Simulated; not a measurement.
# Mo4B4, PBE: a self-consistent calculation at fixed positions

Program: an electronic-structure code (development build), plane waves with its own PAW datasets. The cell is strained, with displaced atoms. It was generated, and needn't be a real material.

## Input

Lengths are in Å, energies in eV and positions fractional. Keys for the starting density, mixing and convergence are left out.

```yaml
crystal:
  lattice:
    - [-0.009125, 3.162634, -0.04445]
    - [3.14918, -0.009125, -0.020025]
    - [1.62475, 1.698222, -8.856685]
  atoms:
    - { symbol: Mo, position: [0.20794, 0.212002, 0.603207] }
    - { symbol: Mo, position: [0.937658, 0.437201, 0.107502] }
    - { symbol: Mo, position: [0.526932, 0.068589, 0.895716] }
    - { symbol: Mo, position: [0.80454, 0.782442, 0.387428] }
    - { symbol: B, position: [0.355626, 0.354827, 0.294379] }
    - { symbol: B, position: [0.096079, 0.608373, 0.796186] }
    - { symbol: B, position: [0.397148, 0.908341, 0.201661] }
    - { symbol: B, position: [0.644385, 0.656781, 0.707109] }
kpoints:
  mp_grid: { grid: [6, 6, 2], shift: [0.0, 0.5, 0.5] }
magnetization:
  spin_polarized: false
scf:
  occupations: { method: fermi_dirac }
  lower_state_search: "off"
hamiltonian:
  pseudopotentials: { kind: paw }
  xc: pbe
basis:
  ecutwfc: 420
```

## Result

- Free energy: -20451.1573 eV per cell, -2556.3947 eV per atom (its zero depends on the PAW datasets)
- Energy extrapolated to zero smearing: -20451.1025 eV per cell
- Valence electrons: 68
- k-points at the start of the run: 36
- Spin: not polarised

Electrons near each atom are the smooth valence density's integral over a sphere (radii in Å: Mo 1.40, B 1.15). The spheres may overlap, only waves up to 11 Å⁻¹ are summed, and the values aren't ionic charges.

| Atom | Electrons |
|---|---|
| Mo 1 | 12.80 |
| Mo 2 | 12.90 |
| Mo 3 | 12.85 |
| Mo 4 | 12.89 |
| B 5 | 3.34 |
| B 6 | 3.29 |
| B 7 | 3.34 |
| B 8 | 3.29 |

Long-wave Fourier components of the smooth valence density, as the integral over the cell of the density times exp(-iG·r), in electrons:

| h k l | d, Å | Re | Im |
|---|---|---|---|
| 0 0 1 | 8.821 | 0.33 | -0.79 |
| 0 0 2 | 4.411 | 2.33 | 0.15 |
| 1 0 1 | 3.127 | 4.72 | -4.30 |
| 0 1 1 | 3.107 | 5.28 | 2.63 |
| 1 0 0 | 3.097 | 2.51 | 2.51 |
| 0 1 0 | 3.093 | 1.77 | -4.59 |
| 0 0 3 | 2.940 | 0.37 | 0.72 |
| 1 0 2 | 2.818 | -9.05 | -10.3 |
| 0 1 2 | 2.791 | -10.2 | 7.85 |
| 0 1 -1 | 2.761 | -8.65 | -10.0 |
| 1 0 -1 | 2.753 | -10.7 | 9.78 |
| 1 0 3 | 2.388 | 12.5 | -11.0 |
| 0 1 3 | 2.364 | 11.8 | 12.7 |
| 0 1 -2 | 2.335 | 11.3 | -11.5 |

This state isn't known to be the ground state.
